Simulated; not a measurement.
# O6F2Be4B2, LDA: a self-consistent calculation at fixed positions

Program: an electronic-structure code (development build), plane waves with its own PAW datasets. The cell is strained, with displaced atoms. It was generated, and needn't be a real material.

## Input

Lengths are in Å, energies in eV and positions fractional. Keys for the starting density, mixing and convergence are left out.

```yaml
crystal:
  lattice:
    - [3.795271, 2.230158, -0.003244]
    - [3.779316, -2.202529, 0.022213]
    - [2.497068, 0.056871, -8.441867]
  atoms:
    - { symbol: O, position: [0.048723, 0.921041, 0.2452] }
    - { symbol: O, position: [0.957035, 0.05493, 0.745826] }
    - { symbol: F, position: [0.499862, 0.989136, 0.998077] }
    - { symbol: F, position: [0.008199, 0.521833, 0.498409] }
    - { symbol: Be, position: [0.439348, 0.93271, 0.178783] }
    - { symbol: Be, position: [0.075292, 0.580348, 0.308841] }
    - { symbol: Be, position: [0.56871, 0.065835, 0.817724] }
    - { symbol: Be, position: [0.917994, 0.457185, 0.679993] }
    - { symbol: B, position: [0.745435, 0.255147, 0.250244] }
    - { symbol: B, position: [0.262323, 0.734901, 0.753319] }
    - { symbol: O, position: [0.526608, 0.753179, 0.758613] }
    - { symbol: O, position: [0.232668, 0.443481, 0.751707] }
    - { symbol: O, position: [0.426983, 0.237255, 0.250201] }
    - { symbol: O, position: [0.746231, 0.57088, 0.262118] }
kpoints:
  mp_grid: { grid: [5, 5, 2], shift: [0.0, 0.5, 0.0] }
magnetization:
  spin_polarized: false
scf:
  occupations: { method: gaussian, width: 0.012 }
  lower_state_search: "off"
hamiltonian:
  pseudopotentials: { kind: paw }
  xc: lda
basis:
  ecutwfc: 420
```

## Result

- Free energy: -5589.3862 eV per cell, -399.2419 eV per atom (its zero depends on the PAW datasets)
- Energy extrapolated to zero smearing: -5589.3862 eV per cell
- Valence electrons: 64
- k-points at the start of the run: 26
- Spin: not polarised

Electrons near each atom are the smooth valence density's integral over a sphere (radii in Å: O 0.95, F 0.96, Be 1.31, B 1.15). The spheres may overlap, only waves up to 11 Å⁻¹ are summed, and the values aren't ionic charges.

| Atom | Electrons |
|---|---|
| O 1 | 6.00 |
| O 2 | 5.96 |
| F 3 | 6.82 |
| F 4 | 6.79 |
| Be 5 | 4.91 |
| Be 6 | 5.65 |
| Be 7 | 4.58 |
| Be 8 | 4.70 |
| B 9 | 4.74 |
| B 10 | 6.23 |
| O 11 | 6.11 |
| O 12 | 5.99 |
| O 13 | 5.94 |
| O 14 | 5.93 |

Long-wave Fourier components of the smooth valence density, as the integral over the cell of the density times exp(-iG·r), in electrons:

| h k l | d, Å | Re | Im |
|---|---|---|---|
| 0 0 1 | 8.448 | 0.06 | 0.04 |
| 0 0 2 | 4.224 | -25.1 | 1.16 |
| 1 0 0 | 3.791 | 0.44 | -1.89 |
| 0 1 0 | 3.778 | 0.25 | 2.58 |
| 1 1 1 | 3.742 | 1.59 | 0.14 |
| 1 0 1 | 3.680 | -7.38 | -0.15 |
| 0 1 1 | 3.639 | 9.36 | -0.38 |
| 1 1 0 | 3.634 | -8.63 | 0.72 |
| 0 1 -1 | 3.286 | 16.1 | -0.04 |
| 1 0 -1 | 3.272 | -18.0 | -0.24 |
| 1 1 2 | 3.242 | -15.0 | -0.46 |
| 1 0 2 | 3.070 | -1.07 | 0.18 |
| 1 1 -1 | 3.042 | -1.44 | -2.67 |
| 0 1 2 | 3.029 | -0.91 | -1.09 |

This state isn't known to be the ground state.
